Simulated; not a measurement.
# VK3O8C, r2SCAN: a self-consistent calculation at fixed positions

Program: an electronic-structure code (development build), plane waves with its own PAW datasets. The cell is a slab in vacuum. It was generated, and needn't be a real material.

## Input

Lengths are in Å, energies in eV and positions fractional. Keys for the starting density, mixing and convergence are left out.

```yaml
crystal:
  lattice:
    - [5.616851, 0.0, 0.0]
    - [2.395704, 6.040439, 0.0]
    - [0.0, 0.0, 21.67555027]
  atoms:
    - { symbol: V, position: [0.787091, 0.249028, 0.60414336] }
    - { symbol: K, position: [0.494995, 0.93712, 0.48837115] }
    - { symbol: K, position: [0.106671, 0.623936, 0.58625138] }
    - { symbol: K, position: [0.810422, 0.280577, 0.4305492] }
    - { symbol: O, position: [0.076615, 0.173186, 0.5733228] }
    - { symbol: O, position: [0.343141, 0.630195, 0.40026378] }
    - { symbol: O, position: [0.960509, 0.637869, 0.39496977] }
    - { symbol: O, position: [0.064189, 0.848796, 0.46829484] }
    - { symbol: O, position: [0.574466, 0.329993, 0.52976312] }
    - { symbol: O, position: [0.72353, 0.969919, 0.60785309] }
    - { symbol: O, position: [0.616734, 0.52895, 0.55181091] }
    - { symbol: O, position: [0.336419, 0.193246, 0.39214691] }
    - { symbol: C, position: [0.105396, 0.687362, 0.42390264] }
kpoints:
  mp_grid: { grid: [4, 3, 1], shift: [0.0, 0.5, 0.0] }
magnetization:
  spin_polarized: false
scf:
  occupations: { method: fermi_dirac }
  lower_state_search: "off"
hamiltonian:
  pseudopotentials: { kind: paw }
  xc: r2scan
efield:
  axis: 3
  dipole_correction: true
  amplitude: 0.167
basis:
  ecutwfc: 500
```

## Result

- Free energy: -12336.8292 eV per cell, -948.9869 eV per atom (its zero depends on the PAW datasets)
- Energy extrapolated to zero smearing: -12336.6038 eV per cell
- Valence electrons: 92
- k-points at the start of the run: 7
- Spin: not polarised

Electrons near each atom are the smooth valence density's integral over a sphere (radii in Å: V 1.40, K 1.40, O 0.95, C 1.06). The spheres may overlap, only waves up to 11 Å⁻¹ are summed, and the values aren't ionic charges.

| Atom | Electrons |
|---|---|
| V 1 | 13.13 |
| K 2 | 7.84 |
| K 3 | 7.84 |
| K 4 | 7.84 |
| O 5 | 5.64 |
| O 6 | 5.71 |
| O 7 | 6.06 |
| O 8 | 5.78 |
| O 9 | 5.64 |
| O 10 | 5.49 |
| O 11 | 5.63 |
| O 12 | 5.24 |
| C 13 | 5.99 |

Long-wave Fourier components of the smooth valence density, as its integral over the cell times exp(-iG·r), in electrons:

| h k l | d, Å | Re | Im |
|---|---|---|---|
| 0 0 1 | 21.676 | -79.7 | 3.28 |
| 0 0 2 | 10.838 | 48.1 | -5.33 |
| 0 0 3 | 7.225 | -10.0 | 5.54 |
| 0 1 0 | 6.040 | -2.88 | -7.31 |
| 0 1 1 | 5.819 | 9.37 | 9.02 |
| 0 1 -1 | 5.819 | -5.07 | 2.45 |
| 0 0 4 | 5.419 | -20.4 | -4.08 |
| 0 1 2 | 5.276 | -11.9 | -5.76 |
| 0 1 -2 | 5.276 | 11.7 | 2.32 |
| 1 0 0 | 5.221 | 5.43 | 9.38 |
| 1 0 1 | 5.076 | -15.0 | -6.56 |
| 1 0 -1 | 5.076 | 7.70 | -9.25 |
| 1 1 0 | 4.956 | 15.5 | 7.22 |
| 1 1 1 | 4.832 | -13.1 | 0.84 |

This state isn't known to be the ground state.
